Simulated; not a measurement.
# Fe2C2O6, r2SCAN: a self-consistent calculation at fixed positions

Program: an electronic-structure code (development build), plane waves with its own PAW datasets. The cell matches entry 9015260 of the Crystallography Open Database, at 1.028 times its volume per atom.

## Input

Lengths are in Å, energies in eV and positions fractional. Keys for the starting density, mixing and convergence are left out.

```yaml
crystal:
  lattice:
    - [2.28432808, 1.31885508, 4.56495239]
    - [-2.28432808, 1.31885508, 4.56495239]
    - [0.0, -2.63771015, 4.56495239]
  atoms:
    - { symbol: Fe, position: [0.0, 0.0, 0.0] }
    - { symbol: Fe, position: [0.5, 0.5, 0.5] }
    - { symbol: C, position: [0.25, 0.25, 0.25] }
    - { symbol: C, position: [0.75, 0.75, 0.75] }
    - { symbol: O, position: [0.5288, 0.9712, 0.25] }
    - { symbol: O, position: [0.25, 0.5288, 0.9712] }
    - { symbol: O, position: [0.9712, 0.25, 0.5288] }
    - { symbol: O, position: [0.4712, 0.0288, 0.75] }
    - { symbol: O, position: [0.75, 0.4712, 0.0288] }
    - { symbol: O, position: [0.0288, 0.75, 0.4712] }
kpoints:
  mp_grid: { grid: [5, 5, 5], shift: [0.0, 0.0, 0.0] }
magnetization:
  spin_polarized: false
scf:
  occupations: { method: fermi_dirac }
  lower_state_search: "off"
hamiltonian:
  pseudopotentials: { kind: paw }
  xc: r2scan
basis:
  ecutwfc: 500
```

## Result

- Free energy: -12883.1298 eV per cell, -1288.3130 eV per atom (its zero depends on the PAW datasets)
- Energy extrapolated to zero smearing: -12883.1296 eV per cell
- Valence electrons: 76
- k-points at the start of the run: 19
- Spin: not polarised

Electrons near each atom are the smooth valence density's integral over a sphere (radii in Å: Fe 1.40, C 1.06, O 0.95). The spheres may overlap, only waves up to 11 Å⁻¹ are summed, and the values aren't ionic charges.

| Atom | Electrons |
|---|---|
| Fe 1 | 16.09 |
| Fe 2 | 16.09 |
| C 3 | 6.11 |
| C 4 | 6.11 |
| O 5 | 6.05 |
| O 6 | 6.05 |
| O 7 | 6.05 |
| O 8 | 6.05 |
| O 9 | 6.05 |
| O 10 | 6.05 |

Long-wave Fourier components of the smooth valence density, as its integral over the cell times exp(-iG·r), in electrons:

| h k l | d, Å | Re | Im |
|---|---|---|---|
| 1 1 0 | 3.426 | 13.7 | 0.00 |
| 0 1 1 | 3.426 | 13.7 | 0.00 |
| 1 0 1 | 3.426 | 13.7 | 0.00 |
| 1 2 1 | 2.589 | 29.3 | 0.00 |
| 2 1 1 | 2.589 | 29.3 | 0.00 |
| 1 1 2 | 2.589 | 29.3 | 0.00 |
| 0 1 -1 | 2.284 | 12.5 | 0.00 |
| 1 0 -1 | 2.284 | 12.5 | 0.00 |
| 1 -1 0 | 2.284 | 12.5 | 0.00 |
| 2 2 2 | 2.283 | -5.12 | 0.00 |
| 0 1 2 | 2.043 | -14.5 | 0.00 |
| 1 0 2 | 2.043 | 14.5 | 0.00 |
| 1 2 0 | 2.043 | -14.5 | 0.00 |
| 2 1 0 | 2.043 | 14.5 | 0.00 |

This state isn't known to be the ground state.
